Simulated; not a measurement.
# As2K2Te2, a composed functional: a self-consistent calculation at fixed positions

Program: an electronic-structure code (development build), plane waves with its own PAW datasets. The cell is a known structure type with other elements put in, at an estimated volume. It was generated, and needn't be a real material.

## Input

Lengths are in Å, energies in eV and positions fractional. Keys for the starting density, mixing and convergence are left out.

```yaml
crystal:
  lattice:
    - [2.283549, 3.95522, 0.0]
    - [-2.283549, 3.95522, 0.0]
    - [0.0, 0.0, 10.18893]
  atoms:
    - { symbol: As, position: [0.3333, 0.3334, 0.75] }
    - { symbol: As, position: [0.6666, 0.6667, 0.25] }
    - { symbol: K, position: [0.0, 0.0, 0.0] }
    - { symbol: K, position: [0.0, 0.0, 0.5] }
    - { symbol: Te, position: [0.3333, 0.3334, 0.25] }
    - { symbol: Te, position: [0.6666, 0.6667, 0.75] }
kpoints:
  mp_grid: { grid: [5, 5, 2], shift: [0.0, 0.0, 0.5] }
magnetization:
  spin_polarized: false
scf:
  occupations: { method: fermi_dirac }
  lower_state_search: "off"
hamiltonian:
  pseudopotentials: { kind: paw }
  xc: { exchange: slater, correlation: lda }
basis:
  ecutwfc: 420
```

## Result

- Free energy: -26195.4202 eV per cell, -4365.9034 eV per atom (its zero depends on the PAW datasets)
- Energy extrapolated to zero smearing: -26195.3493 eV per cell
- Valence electrons: 80
- k-points at the start of the run: 9
- Spin: not polarised

Electrons near each atom are the smooth valence density's integral over a sphere (radii in Å: As 1.40, K 1.40, Te 1.40). The spheres may overlap, only waves up to 11 Å⁻¹ are summed, and the values aren't ionic charges.

| Atom | Electrons |
|---|---|
| As 1 | 14.05 |
| As 2 | 14.05 |
| K 3 | 7.83 |
| K 4 | 7.83 |
| Te 5 | 14.20 |
| Te 6 | 14.20 |

Long-wave Fourier components of the smooth valence density, as its integral over the cell times exp(-iG·r), in electrons:

| h k l | d, Å | Re | Im |
|---|---|---|---|
| 0 0 2 | 5.095 | -37.5 | 0.00 |
| 0 1 0 | 3.955 | -11.0 | 0.01 |
| 1 0 0 | 3.955 | -11.0 | -0.01 |
| 1 1 0 | 3.955 | -10.9 | 0.00 |
| 0 1 1 | 3.687 | 0.63 | 0.00 |
| 0 1 -1 | 3.687 | -0.63 | 0.00 |
| 1 0 1 | 3.687 | 0.63 | 0.00 |
| 1 0 -1 | 3.687 | -0.63 | 0.00 |
| 1 1 1 | 3.687 | -0.63 | 0.00 |
| 1 1 -1 | 3.687 | 0.63 | 0.00 |
| 0 1 2 | 3.124 | 30.4 | -0.01 |
| 0 1 -2 | 3.124 | 30.4 | -0.01 |
| 1 0 2 | 3.124 | 30.4 | 0.01 |
| 1 0 -2 | 3.124 | 30.4 | 0.01 |

This state isn't known to be the ground state.
